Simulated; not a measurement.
# Hg3Sr2, r2SCANh: a self-consistent calculation at fixed positions

Program: an electronic-structure code (development build), plane waves with its own PAW datasets. The cell is a crystal's, with a point defect. It was generated, and needn't be a real material.

## Input

Lengths are in Å, energies in eV and positions fractional. Keys for the starting density, mixing and convergence are left out.

```yaml
crystal:
  lattice:
    - [-2.584564, 4.018685, 4.291228]
    - [4.978503, -0.147862, 0.023317]
    - [2.353901, 3.797236, -4.224373]
  atoms:
    - { symbol: Hg, position: [0.580802, 0.143949, 0.318093] }
    - { symbol: Hg, position: [0.774253, 0.812548, 0.118307] }
    - { symbol: Hg, position: [0.403106, 0.823876, 0.686301] }
    - { symbol: Sr, position: [0.811453, 0.545532, 0.707666] }
    - { symbol: Sr, position: [0.182646, 0.429104, 0.26851] }
kpoints:
  mp_grid: { grid: [2, 3, 2], shift: [0, 0, 0] }
magnetization:
  spin_polarized: false
scf:
  occupations: { method: fermi_dirac, width: 0.0633 }
hamiltonian:
  pseudopotentials: { kind: paw }
  xc: r2scanh
basis:
  ecutwfc: 500
```

## Result

The hybrid ran on the mesh above. Its free energy and density were then corrected to a 3×4×3 mesh, by adding the change that an r2SCAN run showed between the two meshes.

- Free energy: -48591.6844 eV per cell, -9718.3369 eV per atom (its zero depends on the PAW datasets)
- Valence electrons: 80
- k-points at the start of the run: 8
- Spin: not polarised

Electrons near each atom are the smooth valence density's integral over a sphere (radii in Å: Hg 1.40, Sr 1.40). The spheres may overlap, only waves up to 11 Å⁻¹ are summed, and the values aren't ionic charges.

| Atom | Electrons |
|---|---|
| Hg 1 | 18.76 |
| Hg 2 | 18.63 |
| Hg 3 | 18.73 |
| Sr 4 | 7.97 |
| Sr 5 | 7.96 |

Long-wave Fourier components of the smooth valence density, as its integral over the cell times exp(-iG·r), in electrons:

| h k l | d, Å | Re | Im |
|---|---|---|---|
| 1 0 0 | 5.812 | -21.0 | 15.9 |
| 0 0 1 | 5.711 | -3.99 | -11.8 |
| 0 1 0 | 4.316 | 10.9 | 15.3 |
| 1 -1 0 | 4.311 | -13.5 | 5.21 |
| 1 -1 -1 | 4.278 | 20.3 | 13.9 |
| 1 0 -1 | 4.269 | -2.75 | 12.1 |
| 0 1 1 | 4.085 | -18.3 | 3.40 |
| 1 0 1 | 3.902 | 25.0 | 9.15 |
| 2 -1 -1 | 3.035 | -22.2 | 8.99 |
| 0 1 -1 | 3.032 | 14.6 | 13.4 |
| 1 1 0 | 2.978 | -17.0 | 5.81 |
| 2 -1 0 | 2.973 | 31.7 | 12.0 |
| 1 -1 1 | 2.958 | 18.9 | -5.72 |
| 1 -1 -2 | 2.926 | 8.79 | 11.0 |

This state isn't known to be the ground state.
